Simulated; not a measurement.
# In3La, HSE06: a self-consistent calculation at fixed positions

Program: an electronic-structure code (development build), plane waves with its own PAW datasets. The cell is a known structure type with other elements put in, at an estimated volume. It was generated, and needn't be a real material.

## Input

Lengths are in Å, energies in eV and positions fractional. Keys for the starting density, mixing and convergence are left out.

```yaml
crystal:
  lattice:
    - [4.643779, 0.0, 0.0]
    - [0.0, 4.643779, 0.0]
    - [0.0, 0.0, 4.643779]
  atoms:
    - { symbol: In, position: [0.0, 0.5, 0.5] }
    - { symbol: In, position: [0.5, 0.0, 0.5] }
    - { symbol: In, position: [0.5, 0.5, 0.0] }
    - { symbol: La, position: [0.0, 0.0, 0.0] }
kpoints:
  mp_grid: { grid: [2, 2, 2], shift: [0, 0, 0] }
magnetization:
  spin_polarized: false
scf:
  occupations: { method: fermi_dirac }
hamiltonian:
  pseudopotentials: { kind: paw }
  xc: hse06
basis:
  ecutwfc: 420
```

## Result

The hybrid ran on the mesh above. Its free energy and density were then corrected to a 4×4×4 mesh, by adding the change that a PBE run showed between the two meshes.

- Free energy: -23061.9455 eV per cell, -5765.4864 eV per atom (its zero depends on the PAW datasets)
- Valence electrons: 50
- k-points at the start of the run: 4
- Spin: not polarised

Electrons near each atom are the smooth valence density's integral over a sphere (radii in Å: In 1.40, La 1.40). The spheres may overlap, only waves up to 11 Å⁻¹ are summed, and the values aren't ionic charges.

| Atom | Electrons |
|---|---|
| In 1 | 11.50 |
| In 2 | 11.50 |
| In 3 | 11.50 |
| La 4 | 8.29 |

Long-wave Fourier components of the smooth valence density, as its integral over the cell times exp(-iG·r), in electrons:

| h k l | d, Å | Re | Im |
|---|---|---|---|
| 0 0 1 | 4.644 | -3.16 | 0.00 |
| 0 1 0 | 4.644 | -3.16 | 0.00 |
| 1 0 0 | 4.644 | -3.16 | 0.00 |
| 0 1 1 | 3.284 | -3.63 | 0.00 |
| 0 1 -1 | 3.284 | -3.63 | 0.00 |
| 1 0 1 | 3.284 | -3.63 | 0.00 |
| 1 0 -1 | 3.284 | -3.63 | 0.00 |
| 1 1 0 | 3.284 | -3.63 | 0.00 |
| 1 -1 0 | 3.284 | -3.63 | 0.00 |
| 1 1 1 | 2.681 | 23.5 | 0.00 |
| 1 1 -1 | 2.681 | 23.5 | 0.00 |
| 1 -1 1 | 2.681 | 23.5 | 0.00 |
| 1 -1 -1 | 2.681 | 23.5 | 0.00 |
| 0 0 2 | 2.322 | 19.6 | 0.00 |

This state isn't known to be the ground state.
